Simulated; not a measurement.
# InAg3, PBE with spin-orbit coupling: a self-consistent calculation at fixed positions

Program: an electronic-structure code (development build), plane waves with its own PAW datasets. The cell is strained, with displaced atoms. It was generated, and needn't be a real material.

## Input

Lengths are in Å, energies in eV and positions fractional. Keys for the starting density, mixing and convergence are left out.

```yaml
crystal:
  lattice:
    - [4.206093, 0.015975, -0.003283]
    - [0.015975, 4.169321, -0.03045]
    - [-0.003283, -0.03045, 4.167118]
  atoms:
    - { symbol: In, position: [0.002597, 0.989685, 0.98981] }
    - { symbol: Ag, position: [0.003897, 0.494706, 0.509082] }
    - { symbol: Ag, position: [0.46774, 0.025641, 0.504012] }
    - { symbol: Ag, position: [0.496225, 0.496484, 0.000218] }
kpoints:
  mp_grid: { grid: [4, 4, 4], shift: [0.0, 0.5, 0.5] }
magnetization:
  noncollinear: true
  spin_orbit: true
scf:
  occupations: { method: fermi_dirac }
hamiltonian:
  pseudopotentials: { kind: paw_fr }
  xc: pbe
basis:
  ecutwfc: 420
```

## Result

- Free energy: -28378.5089 eV per cell, -7094.6272 eV per atom (its zero depends on the PAW datasets)
- Energy extrapolated to zero smearing: -28378.4882 eV per cell
- Valence electrons: 70
- k-points at the start of the run: 32
- Spin: spinor wavefunctions, with every site's spin moment under 0.01 μB

Electrons near each atom are the smooth valence density's integral over a sphere (radii in Å: In 1.40, Ag 1.40). The spheres may overlap, only waves up to 11 Å⁻¹ are summed, and the values aren't ionic charges.

| Atom | Electrons |
|---|---|
| In 1 | 11.50 |
| Ag 2 | 18.10 |
| Ag 3 | 18.12 |
| Ag 4 | 18.10 |

Long-wave Fourier components of the smooth valence density, as its integral over the cell times exp(-iG·r), in electrons:

| h k l | d, Å | Re | Im |
|---|---|---|---|
| 1 0 0 | 4.206 | -5.41 | -3.97 |
| 0 1 0 | 4.169 | -5.89 | -2.66 |
| 0 0 1 | 4.167 | -5.67 | 1.84 |
| 1 1 0 | 2.972 | -5.06 | 0.30 |
| 0 1 -1 | 2.969 | -4.97 | 2.55 |
| 1 0 -1 | 2.962 | -5.39 | 1.51 |
| 1 0 1 | 2.958 | -5.20 | 3.31 |
| 1 -1 0 | 2.950 | -4.22 | -4.31 |
| 0 1 1 | 2.926 | -4.85 | 2.69 |
| 1 1 -1 | 2.433 | 37.5 | 1.81 |
| 1 -1 1 | 2.418 | 36.7 | 2.17 |
| 1 1 1 | 2.407 | 37.1 | 0.81 |
| 1 -1 -1 | 2.397 | 36.2 | 3.09 |
| 2 0 0 | 2.103 | 31.1 | 3.34 |

This state isn't known to be the ground state.
